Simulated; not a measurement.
# O6KClAs4, PBE: a self-consistent calculation at fixed positions

Program: an electronic-structure code (development build), plane waves with its own PAW datasets. The cell is a slab in vacuum. It was generated, and needn't be a real material.

## Input

Lengths are in Å, energies in eV and positions fractional. Keys for the starting density, mixing and convergence are left out.

```yaml
crystal:
  lattice:
    - [8.69808, 0.0, 0.0]
    - [0.0034, 5.228822, 0.0]
    - [0.0, 0.0, 17.514773]
  atoms:
    - { symbol: O, position: [0.292065, 0.427942, 0.051563] }
    - { symbol: O, position: [0.298432, 0.187391, 0.176834] }
    - { symbol: O, position: [0.298174, 0.632141, 0.160627] }
    - { symbol: O, position: [0.68642, 0.677033, 0.173907] }
    - { symbol: O, position: [0.677995, 0.136805, 0.183752] }
    - { symbol: O, position: [0.695804, 0.410926, 0.048888] }
    - { symbol: K, position: [0.507825, 0.964426, 0.04027] }
    - { symbol: Cl, position: [0.999478, 0.93146, 0.057408] }
    - { symbol: As, position: [0.215539, 0.892405, 0.22305] }
    - { symbol: As, position: [0.197131, 0.424591, 0.12073] }
    - { symbol: As, position: [0.798219, 0.916693, 0.223811] }
    - { symbol: As, position: [0.778775, 0.408802, 0.127941] }
kpoints:
  mp_grid: { grid: [2, 4, 1], shift: [0.5, 0.0, 0.0] }
magnetization:
  spin_polarized: false
scf:
  occupations: { method: cold, width: 0.0211 }
  lower_state_search: "off"
hamiltonian:
  pseudopotentials: { kind: paw }
  xc: pbe
basis:
  ecutwfc: 420
```

## Result

- Free energy: -25438.8167 eV per cell, -2119.9014 eV per atom (its zero depends on the PAW datasets)
- Energy extrapolated to zero smearing: -25438.8169 eV per cell
- Valence electrons: 112
- k-points at the start of the run: 4
- Spin: not polarised

Electrons near each atom are the smooth valence density's integral over a sphere (radii in Å: O 0.95, K 1.40, Cl 1.28, As 1.40). The spheres may overlap, only waves up to 11 Å⁻¹ are summed, and the values aren't ionic charges.

| Atom | Electrons |
|---|---|
| O 1 | 6.04 |
| O 2 | 5.67 |
| O 3 | 5.95 |
| O 4 | 5.74 |
| O 5 | 5.76 |
| O 6 | 5.83 |
| K 7 | 7.77 |
| Cl 8 | 6.06 |
| As 9 | 14.13 |
| As 10 | 17.33 |
| As 11 | 14.71 |
| As 12 | 15.70 |

Long-wave Fourier components of the smooth valence density, as its integral over the cell times exp(-iG·r), in electrons:

| h k l | d, Å | Re | Im |
|---|---|---|---|
| 0 0 1 | 17.515 | 63.3 | -79.2 |
| 0 0 2 | 8.757 | -17.9 | -71.6 |
| 1 0 0 | 8.698 | 0.95 | -0.07 |
| 1 0 1 | 7.790 | -2.12 | -4.31 |
| 1 0 -1 | 7.790 | -2.73 | 2.92 |
| 1 0 2 | 6.171 | -7.02 | -2.13 |
| 1 0 -2 | 6.171 | -5.36 | -0.58 |
| 0 0 3 | 5.838 | -37.9 | -12.3 |
| 0 1 0 | 5.229 | 0.58 | -0.26 |
| 0 1 1 | 5.010 | -6.69 | -13.0 |
| 0 1 -1 | 5.010 | -14.8 | -2.13 |
| 1 0 3 | 4.848 | -6.59 | 2.15 |
| 1 0 -3 | 4.848 | -1.77 | -2.59 |
| 0 1 2 | 4.489 | -26.0 | 1.61 |

This state isn't known to be the ground state.
